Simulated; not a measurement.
# O2Pd2, r2SCAN: a self-consistent calculation at fixed positions

Program: an electronic-structure code (development build), plane waves with its own PAW datasets. The cell is a known structure type with other elements put in, at an estimated volume. It was generated, and needn't be a real material.

## Input

Lengths are in Å, energies in eV and positions fractional. Keys for the starting density, mixing and convergence are left out.

```yaml
crystal:
  lattice:
    - [0.0, 0.0, 3.102569]
    - [2.913388, 0.0, 0.0]
    - [2.913388, 4.862392, -3.102568]
  atoms:
    - { symbol: O, position: [0.67, 0.5, 0.0], spin: 0.0 }
    - { symbol: O, position: [0.67, 0.5, 0.5], spin: 0.0 }
    - { symbol: Pd, position: [0.0, 0.0, 0.0], spin: 1.0 }
    - { symbol: Pd, position: [0.0, 0.0, 0.5], spin: -1.0 }
kpoints:
  mp_grid: { grid: [7, 7, 4], shift: [0.0, 0.0, 0.0] }
magnetization:
  spin_polarized: true
scf:
  occupations: { method: fermi_dirac, width: 0.0507 }
hamiltonian:
  pseudopotentials: { kind: paw }
  xc: r2scan
basis:
  ecutwfc: 500
```

## Result

- Free energy: -15100.6333 eV per cell, -3775.1583 eV per atom (its zero depends on the PAW datasets)
- Energy extrapolated to zero smearing: -15100.6190 eV per cell
- Valence electrons: 48
- k-points at the start of the run: 99
- Spin: collinear
- Total spin moment of the cell: about -0.8 μB

Electrons near each atom are the smooth valence density's integral over a sphere (radii in Å: O 0.95, Pd 1.40). The spheres may overlap, only waves up to 11 Å⁻¹ are summed, and the values aren't ionic charges. The spin moments are the program's own, from other spheres that don't overlap.

| Atom | Electrons | Spin moment, μB |
|---|---|---|
| O 1 | 5.88 | -0.14 |
| O 2 | 5.88 | -0.14 |
| Pd 3 | 18.10 | -0.18 |
| Pd 4 | 18.10 | -0.18 |

Long-wave Fourier components of the smooth valence density, as the integral over the cell of the density times exp(-iG·r), in electrons:

| h k l | d, Å | Re | Im |
|---|---|---|---|
| 1 0 -2 | 2.615 | 16.7 | 7.07 |
| 1 0 0 | 2.615 | 16.7 | 7.07 |
| 0 1 0 | 2.499 | 12.1 | 0.00 |
| 0 1 2 | 2.499 | 12.1 | 0.00 |
| 0 0 2 | 2.431 | 26.3 | 0.00 |
| 1 1 0 | 2.124 | 19.6 | -5.69 |
| 1 -1 -2 | 2.124 | 19.6 | -5.69 |
| 1 1 -2 | 1.599 | 11.9 | -3.62 |
| 1 -1 -4 | 1.599 | 11.9 | -3.62 |
| 1 1 2 | 1.599 | 11.9 | -3.62 |
| 1 -1 0 | 1.599 | 11.9 | -3.62 |
| 2 0 -2 | 1.551 | 7.29 | -3.22 |
| 0 2 2 | 1.457 | 11.8 | 0.00 |
| 1 0 2 | 1.437 | 5.79 | 2.86 |

This state isn't known to be the ground state.
